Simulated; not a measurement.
# Ho2O2Cl2, a composed functional: a self-consistent calculation at fixed positions

Program: an electronic-structure code (development build), plane waves with its own PAW datasets. The cell matches entry 9009168 of the Crystallography Open Database, at 1.046 times its volume per atom.

## Input

Lengths are in Å, energies in eV and positions fractional. Keys for the starting density, mixing and convergence are left out.

```yaml
crystal:
  lattice:
    - [3.951886, 0.0, 0.0]
    - [0.0, 3.951886, 0.0]
    - [0.0, 0.0, 6.701863]
  atoms:
    - { symbol: Ho, position: [0.0, 0.5, 0.17], spin: 4.0 }
    - { symbol: Ho, position: [0.5, 0.0, 0.83], spin: -4.0 }
    - { symbol: O, position: [0.0, 0.0, 0.0] }
    - { symbol: O, position: [0.5, 0.5, 0.0] }
    - { symbol: Cl, position: [0.0, 0.5, 0.63] }
    - { symbol: Cl, position: [0.5, 0.0, 0.37] }
kpoints:
  mp_grid: { grid: [3, 3, 2], shift: [0, 0, 0] }
magnetization:
  spin_polarized: true
scf:
  occupations: { method: gaussian, width: 0.1008 }
hamiltonian:
  pseudopotentials: { kind: paw }
  xc: { preset: r2scan0, exx: 0.098 }
basis:
  ecutwfc: 500
```

## Result

The hybrid ran on the mesh above. Its free energy and density were then corrected to a 5×5×3 mesh, by adding the change that an r2SCAN run showed between the two meshes.

- Free energy: -25979.8998 eV per cell, -4329.9833 eV per atom (its zero depends on the PAW datasets)
- Valence electrons: 68
- Spin: collinear
- Total spin moment of the cell: about 0.0 μB

Electrons near each atom are the smooth valence density's integral over a sphere (radii in Å: Ho 1.40, O 0.95, Cl 1.28). The spheres may overlap, only waves up to 11 Å⁻¹ are summed, and the values aren't ionic charges. The spin moments are the program's own, from other spheres that don't overlap.

| Atom | Electrons | Spin moment, μB |
|---|---|---|
| Ho 1 | 18.74 | 3.96 |
| Ho 2 | 18.74 | -3.96 |
| O 3 | 5.78 | 0.00 |
| O 4 | 5.78 | 0.00 |
| Cl 5 | 6.28 | 0.00 |
| Cl 6 | 6.28 | 0.00 |

Long-wave Fourier components of the smooth valence density, as its integral over the cell times exp(-iG·r), in electrons:

| h k l | d, Å | Re | Im |
|---|---|---|---|
| 0 0 1 | 6.702 | 21.1 | 0.00 |
| 0 1 1 | 3.404 | 0.00 | 19.3 |
| 0 1 -1 | 3.404 | 0.00 | -19.3 |
| 1 0 1 | 3.404 | 0.00 | -19.3 |
| 1 0 -1 | 3.404 | 0.00 | 19.3 |
| 0 0 2 | 3.351 | -5.98 | 0.00 |
| 1 1 0 | 2.794 | -23.0 | 0.00 |
| 1 -1 0 | 2.794 | -23.0 | 0.00 |
| 1 1 1 | 2.579 | 0.48 | 0.00 |
| 1 1 -1 | 2.579 | 0.47 | 0.00 |
| 1 -1 1 | 2.579 | 0.47 | 0.00 |
| 1 -1 -1 | 2.579 | 0.47 | 0.00 |
| 0 1 2 | 2.556 | 0.00 | 25.5 |
| 0 1 -2 | 2.556 | 0.00 | -25.5 |

This state isn't known to be the ground state. A hybrid can settle in a wrong state on a partly filled d or f shell, so these values are doubtful.
